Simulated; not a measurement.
# CH3F, PBE: a self-consistent calculation at fixed positions

Program: an electronic-structure code (development build), plane waves with its own PAW datasets. The system is an isolated atom, molecule or cluster in a periodic box.

## Input

Lengths are in Å, energies in eV and positions fractional. Keys for the starting density, mixing and convergence are left out.

```yaml
crystal:
  lattice:
    - [9.405996, 0.0, 0.0]
    - [0.0, 9.926887, 0.0]
    - [0.0, 0.0, 9.447436]
  atoms:
    - { symbol: C, position: [0.466864454, 0.523303021, 0.481430583], spin: 0.5 }
    - { symbol: H, position: [0.41841144, 0.599061532, 0.415067933], spin: 0.0 }
    - { symbol: H, position: [0.421997135, 0.522372852, 0.584932067], spin: 0.0 }
    - { symbol: H, position: [0.58158856, 0.536763839, 0.491870869], spin: 0.0 }
    - { symbol: F, position: [0.444424857, 0.400938468, 0.417776798], spin: 0.5 }
kpoints:
  mp_grid: { grid: [1, 1, 1], shift: [0.0, 0.0, 0.0] }
magnetization:
  spin_polarized: true
scf:
  occupations: { method: gaussian, width: 0.0204 }
hamiltonian:
  pseudopotentials: { kind: paw }
  xc: pbe
basis:
  ecutwfc: 420
total_charge: -1
```

## Result

- Free energy: -1108.3336 eV per cell, -221.6667 eV per atom (its zero depends on the PAW datasets)
- Energy extrapolated to zero smearing: -1108.3336 eV per cell
- Valence electrons: 15
- k-points at the start of the run: 1
- Spin: collinear, with every site's spin moment under 0.01 μB

Electrons near each atom are the smooth valence density's integral over a sphere (radii in Å: C 1.06, H 0.66, F 0.96). The spheres may overlap, only waves up to 11 Å⁻¹ are summed, and the values aren't ionic charges.

| Atom | Electrons |
|---|---|
| C 1 | 4.90 |
| H 2 | 0.90 |
| H 3 | 0.92 |
| H 4 | 0.88 |
| F 5 | 6.83 |

Long-wave Fourier components of the smooth valence density, as its integral over the cell times exp(-iG·r), in electrons:

| h k l | d, Å | Re | Im |
|---|---|---|---|
| 0 1 0 | 9.927 | -11.9 | -2.56 |
| 0 0 1 | 9.447 | -12.2 | -3.88 |
| 1 0 0 | 9.406 | -12.5 | -3.56 |
| 0 1 1 | 6.844 | 8.78 | 5.26 |
| 0 1 -1 | 6.844 | 12.2 | -0.92 |
| 1 1 0 | 6.828 | 9.68 | 5.42 |
| 1 -1 0 | 6.828 | 11.8 | 0.46 |
| 1 0 1 | 6.666 | 9.81 | 6.60 |
| 1 0 -1 | 6.666 | 12.2 | -0.55 |
| 1 1 1 | 5.534 | -6.06 | -6.79 |
| 1 1 -1 | 5.534 | -11.1 | -2.26 |
| 1 -1 1 | 5.534 | -11.0 | -3.85 |
| 1 -1 -1 | 5.534 | -9.70 | 2.91 |
| 0 2 0 | 4.963 | 6.88 | 3.79 |

This state isn't known to be the ground state.
